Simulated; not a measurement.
# Pr2Tl2Se8, r2SCAN: a self-consistent calculation at fixed positions

Program: an electronic-structure code (development build), plane waves with its own PAW datasets. The cell is a known structure type with other elements put in, then strained and with its atoms displaced. It was generated, and needn't be a real material.

## Input

Lengths are in Å, energies in eV and positions fractional. Keys for the starting density, mixing and convergence are left out.

```yaml
crystal:
  lattice:
    - [6.380321, 0.109504, -0.085967]
    - [0.109504, 6.311642, 0.020857]
    - [-0.11245, 0.027282, 8.236496]
  atoms:
    - { symbol: Pr, position: [0.244161, 0.240303, 0.506155] }
    - { symbol: Pr, position: [0.761918, 0.74336, 0.506616] }
    - { symbol: Tl, position: [0.240937, 0.255944, 0.986488] }
    - { symbol: Tl, position: [0.757415, 0.758887, 0.01202] }
    - { symbol: Se, position: [0.62778, 0.084129, 0.303874] }
    - { symbol: Se, position: [0.399176, 0.609691, 0.290736] }
    - { symbol: Se, position: [0.893188, 0.378326, 0.293044] }
    - { symbol: Se, position: [0.136709, 0.92031, 0.283146] }
    - { symbol: Se, position: [0.632194, 0.340079, 0.700895] }
    - { symbol: Se, position: [0.435737, 0.915258, 0.715511] }
    - { symbol: Se, position: [0.917437, 0.121505, 0.692654] }
    - { symbol: Se, position: [0.11848, 0.637827, 0.720574] }
kpoints:
  mp_grid: { grid: [3, 3, 3], shift: [0.0, 0.0, 0.0] }
magnetization:
  spin_polarized: false
scf:
  occupations: { method: methfessel_paxton, width: 0.0499 }
  lower_state_search: standard
hamiltonian:
  pseudopotentials: { kind: paw }
  xc: r2scan
basis:
  ecutwfc: 500
```

## Result

- Free energy: -80647.9110 eV per cell, -6720.6593 eV per atom (its zero depends on the PAW datasets)
- Energy extrapolated to zero smearing: -80647.9122 eV per cell
- Valence electrons: 180
- k-points at the start of the run: 14
- Spin: not polarised

Electrons near each atom are the smooth valence density's integral over a sphere (radii in Å: Pr 1.40, Tl 1.40, Se 1.40). The spheres may overlap, only waves up to 11 Å⁻¹ are summed, and the values aren't ionic charges.

| Atom | Electrons |
|---|---|
| Pr 1 | 10.42 |
| Pr 2 | 10.37 |
| Tl 3 | 11.15 |
| Tl 4 | 11.14 |
| Se 5 | 14.98 |
| Se 6 | 14.94 |
| Se 7 | 14.98 |
| Se 8 | 14.96 |
| Se 9 | 15.13 |
| Se 10 | 14.96 |
| Se 11 | 15.22 |
| Se 12 | 14.94 |

Long-wave Fourier components of the smooth valence density, as its integral over the cell times exp(-iG·r), in electrons:

| h k l | d, Å | Re | Im |
|---|---|---|---|
| 0 0 1 | 8.234 | -31.1 | 0.95 |
| 1 0 0 | 6.376 | 1.51 | 2.18 |
| 0 1 0 | 6.309 | 9.76 | -4.97 |
| 1 0 -1 | 5.109 | 1.21 | -4.53 |
| 0 1 1 | 5.026 | 0.27 | 6.52 |
| 0 1 -1 | 4.990 | -6.83 | 2.88 |
| 1 0 1 | 4.976 | 0.21 | -3.32 |
| 1 1 0 | 4.564 | 3.21 | -3.74 |
| 1 -1 0 | 4.409 | -10.2 | 4.47 |
| 0 0 2 | 4.117 | -53.9 | -0.92 |
| 1 1 -1 | 4.016 | -5.80 | 5.43 |
| 1 1 1 | 3.968 | -20.1 | -1.63 |
| 1 -1 -1 | 3.926 | 8.66 | 4.97 |
| 1 -1 1 | 3.848 | 17.2 | -6.36 |

This state isn't known to be the ground state.
